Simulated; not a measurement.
# AgTi, HSE06: a self-consistent calculation at fixed positions

Program: an electronic-structure code (development build), plane waves with its own PAW datasets. The cell matches entry 1509561 of the Crystallography Open Database, at 1.017 times its volume per atom.

## Input

Lengths are in Å, energies in eV and positions fractional. Keys for the starting density, mixing and convergence are left out.

```yaml
crystal:
  lattice:
    - [2.91824933, 0.0, 0.0]
    - [0.0, 2.91824933, 0.0]
    - [0.0, 0.0, 4.09982857]
  atoms:
    - { symbol: Ag, position: [0.0, 0.0, 0.0] }
    - { symbol: Ti, position: [0.5, 0.5, 0.5], spin: 1.0 }
kpoints:
  mp_grid: { grid: [6, 6, 5], shift: [0, 0, 0] }
magnetization:
  spin_polarized: true
scf:
  occupations: { method: fermi_dirac, width: 0.1193 }
hamiltonian:
  pseudopotentials: { kind: paw }
  xc: hse06
basis:
  ecutwfc: 420
```

## Result

- Free energy: -10092.6702 eV per cell, -5046.3351 eV per atom (its zero depends on the PAW datasets)
- Energy extrapolated to zero smearing: -10092.6445 eV per cell
- Valence electrons: 31
- k-points at the start of the run: 30
- Spin: collinear
- Total spin moment of the cell: about 1.2 μB

Electrons near each atom are the smooth valence density's integral over a sphere (radii in Å: Ag 1.40, Ti 1.40). The spheres may overlap, only waves up to 11 Å⁻¹ are summed, and the values aren't ionic charges. The spin moments are the program's own, from other spheres that don't overlap.

| Atom | Electrons | Spin moment, μB |
|---|---|---|
| Ag 1 | 18.28 | 0.03 |
| Ti 2 | 10.68 | 0.93 |

Long-wave Fourier components of the smooth valence density, as the integral over the cell of the density times exp(-iG·r), in electrons:

| h k l | d, Å | Re | Im |
|---|---|---|---|
| 0 0 1 | 4.100 | 6.20 | 0.00 |
| 0 1 0 | 2.918 | 5.42 | 0.00 |
| 1 0 0 | 2.918 | 5.42 | 0.00 |
| 0 1 1 | 2.377 | 16.0 | 0.00 |
| 0 1 -1 | 2.377 | 16.0 | 0.00 |
| 1 0 1 | 2.377 | 16.0 | 0.00 |
| 1 0 -1 | 2.377 | 16.0 | 0.00 |
| 1 1 0 | 2.063 | 13.6 | 0.00 |
| 1 -1 0 | 2.063 | 13.6 | 0.00 |
| 0 0 2 | 2.050 | 13.6 | 0.00 |
| 1 1 1 | 1.843 | 3.06 | 0.00 |
| 1 1 -1 | 1.843 | 3.06 | 0.00 |
| 1 -1 1 | 1.843 | 3.06 | 0.00 |
| 1 -1 -1 | 1.843 | 3.06 | 0.00 |

This state isn't known to be the ground state.
